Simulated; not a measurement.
# Sm2Cd2, PBE +U: a self-consistent calculation at fixed positions

Program: an electronic-structure code (development build), plane waves with its own PAW datasets. The cell matches entry 1524195 of the Crystallography Open Database, at 1.043 times its volume per atom.

## Input

Lengths are in Å, energies in eV and positions fractional. Keys for the starting density, mixing and convergence are left out.

```yaml
crystal:
  lattice:
    - [3.85320847, 0.0, 3.85320847]
    - [0.0, 3.85320847, 0.0]
    - [3.85320847, 0.0, -3.85320847]
  atoms:
    - { symbol: Sm, position: [0.0, 0.5, 0.5] }
    - { symbol: Sm, position: [0.5, 0.5, 0.0] }
    - { symbol: Cd, position: [0.0, 0.0, 0.0] }
    - { symbol: Cd, position: [0.5, 0.0, 0.5] }
kpoints:
  mp_grid: { grid: [4, 5, 4], shift: [0.5, 0.0, 0.5] }
magnetization:
  spin_polarized: true
scf:
  occupations: { method: fermi_dirac }
hamiltonian:
  pseudopotentials: { kind: paw }
  xc: pbe
  hubbard: { projectors: atomic, sites: [{ species: Sm, l: f, u_eff: 2.05 }] }
basis:
  ecutwfc: 420
```

## Result

- Free energy: -32998.8189 eV per cell, -8249.7047 eV per atom (its zero depends on the PAW datasets)
- Energy extrapolated to zero smearing: -32998.7573 eV per cell
- Valence electrons: 72
- k-points at the start of the run: 40 (the crystal's symmetry wasn't imposed)
- Spin: collinear
- Total spin moment of the cell: about 0.0 μB

Electrons near each atom are the smooth valence density's integral over a sphere (radii in Å: Sm 1.40, Cd 1.40). The spheres may overlap, only waves up to 11 Å⁻¹ are summed, and the values aren't ionic charges. The spin moments are the program's own, from other spheres that don't overlap.

| Atom | Electrons | Spin moment, μB |
|---|---|---|
| Sm 1 | 13.77 | -5.86 |
| Sm 2 | 13.77 | 5.86 |
| Cd 3 | 18.79 | 0.00 |
| Cd 4 | 18.79 | 0.00 |

Long-wave Fourier components of the smooth valence density, as its integral over the cell times exp(-iG·r), in electrons:

| h k l | d, Å | Re | Im |
|---|---|---|---|
| 0 1 0 | 3.853 | 9.68 | 0.00 |
| 1 0 1 | 3.853 | 9.65 | 0.00 |
| 1 0 -1 | 3.853 | 9.65 | 0.00 |
| 0 0 2 | 2.725 | 41.0 | 0.00 |
| 1 1 1 | 2.725 | 41.0 | 0.00 |
| 1 1 -1 | 2.725 | 41.0 | 0.00 |
| 1 -1 1 | 2.725 | 41.0 | 0.00 |
| 1 -1 -1 | 2.725 | 41.0 | 0.00 |
| 2 0 0 | 2.725 | 41.0 | 0.00 |
| 0 1 2 | 2.225 | 8.14 | 0.00 |
| 0 1 -2 | 2.225 | 8.14 | 0.00 |
| 2 1 0 | 2.225 | 8.14 | 0.00 |
| 2 -1 0 | 2.225 | 8.14 | 0.00 |
| 1 1 2 | 2.060 | 0.02 | 0.00 |

This state isn't known to be the ground state. An open f shell has many self-consistent states, and a run often ends in a higher one.
